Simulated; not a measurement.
# MoCl6Rb2, PBEsol +U: a self-consistent calculation at fixed positions

Program: an electronic-structure code (development build), plane waves with its own PAW datasets. The cell is a known structure type with other elements put in, at an estimated volume. It was generated, and needn't be a real material.

## Input

Lengths are in Å, energies in eV and positions fractional. Keys for the starting density, mixing and convergence are left out.

```yaml
crystal:
  lattice:
    - [0.0, 5.030339, 5.030339]
    - [5.030339, 0.0, 5.030339]
    - [5.030339, 5.030339, 0.0]
  atoms:
    - { symbol: Mo, position: [0.0, 0.0, 0.0] }
    - { symbol: Cl, position: [0.765, 0.235, 0.235] }
    - { symbol: Cl, position: [0.235, 0.765, 0.235] }
    - { symbol: Cl, position: [0.235, 0.765, 0.765] }
    - { symbol: Cl, position: [0.765, 0.235, 0.765] }
    - { symbol: Cl, position: [0.235, 0.235, 0.765] }
    - { symbol: Cl, position: [0.765, 0.765, 0.235] }
    - { symbol: Rb, position: [0.25, 0.25, 0.25] }
    - { symbol: Rb, position: [0.75, 0.75, 0.75] }
kpoints:
  mp_grid: { grid: [3, 3, 3], shift: [0.0, 0.0, 0.0] }
magnetization:
  spin_polarized: true
scf:
  occupations: { method: cold, width: 0.0354 }
hamiltonian:
  pseudopotentials: { kind: paw }
  xc: pbesol
  hubbard:
    projectors: all-electron-ortho-atomic
    sites:
      - { species: Mo, l: d, u_eff: 1.48 }
      - { species: Cl, l: p, u_eff: 0.0 }
    v: [{ species: [Mo, Cl], l: [d, p], v: 1.0, r_cut: 2.837 }]
basis:
  ecutwfc: 420
```

## Result

- Free energy: -17709.2438 eV per cell, -1967.6938 eV per atom (its zero depends on the PAW datasets)
- Energy extrapolated to zero smearing: -17709.2438 eV per cell
- Valence electrons: 74
- k-points at the start of the run: 14 (the crystal's symmetry wasn't imposed)
- Spin: collinear
- Total spin moment of the cell: about 2.0 μB

Electrons near each atom are the smooth valence density's integral over a sphere (radii in Å: Mo 1.40, Cl 1.28, Rb 1.40). The spheres may overlap, only waves up to 11 Å⁻¹ are summed, and the values aren't ionic charges. The spin moments are the program's own, from other spheres that don't overlap.

| Atom | Electrons | Spin moment, μB |
|---|---|---|
| Mo 1 | 12.69 | 1.25 |
| Cl 2 | 6.23 | 0.03 |
| Cl 3 | 6.23 | 0.03 |
| Cl 4 | 6.23 | 0.03 |
| Cl 5 | 6.23 | 0.03 |
| Cl 6 | 6.23 | 0.03 |
| Cl 7 | 6.23 | 0.03 |
| Rb 8 | 7.43 | 0.00 |
| Rb 9 | 7.43 | 0.00 |

Long-wave Fourier components of the smooth valence density, as its integral over the cell times exp(-iG·r), in electrons:

| h k l | d, Å | Re | Im |
|---|---|---|---|
| 0 0 1 | 5.809 | 14.8 | 0.00 |
| 0 1 0 | 5.809 | 14.9 | 0.00 |
| 1 0 0 | 5.809 | 14.8 | 0.00 |
| 1 1 1 | 5.809 | 14.8 | 0.00 |
| 0 1 1 | 5.030 | 9.13 | 0.00 |
| 1 0 1 | 5.030 | 9.13 | 0.00 |
| 1 1 0 | 5.030 | 9.13 | 0.00 |
| 0 1 -1 | 3.557 | 10.6 | 0.00 |
| 1 0 -1 | 3.557 | 10.5 | 0.00 |
| 1 1 2 | 3.557 | 10.5 | 0.00 |
| 1 2 1 | 3.557 | 10.6 | 0.00 |
| 1 -1 0 | 3.557 | 10.6 | 0.00 |
| 2 1 1 | 3.557 | 10.5 | 0.00 |
| 0 1 2 | 3.033 | 6.95 | 0.00 |

This state isn't known to be the ground state.
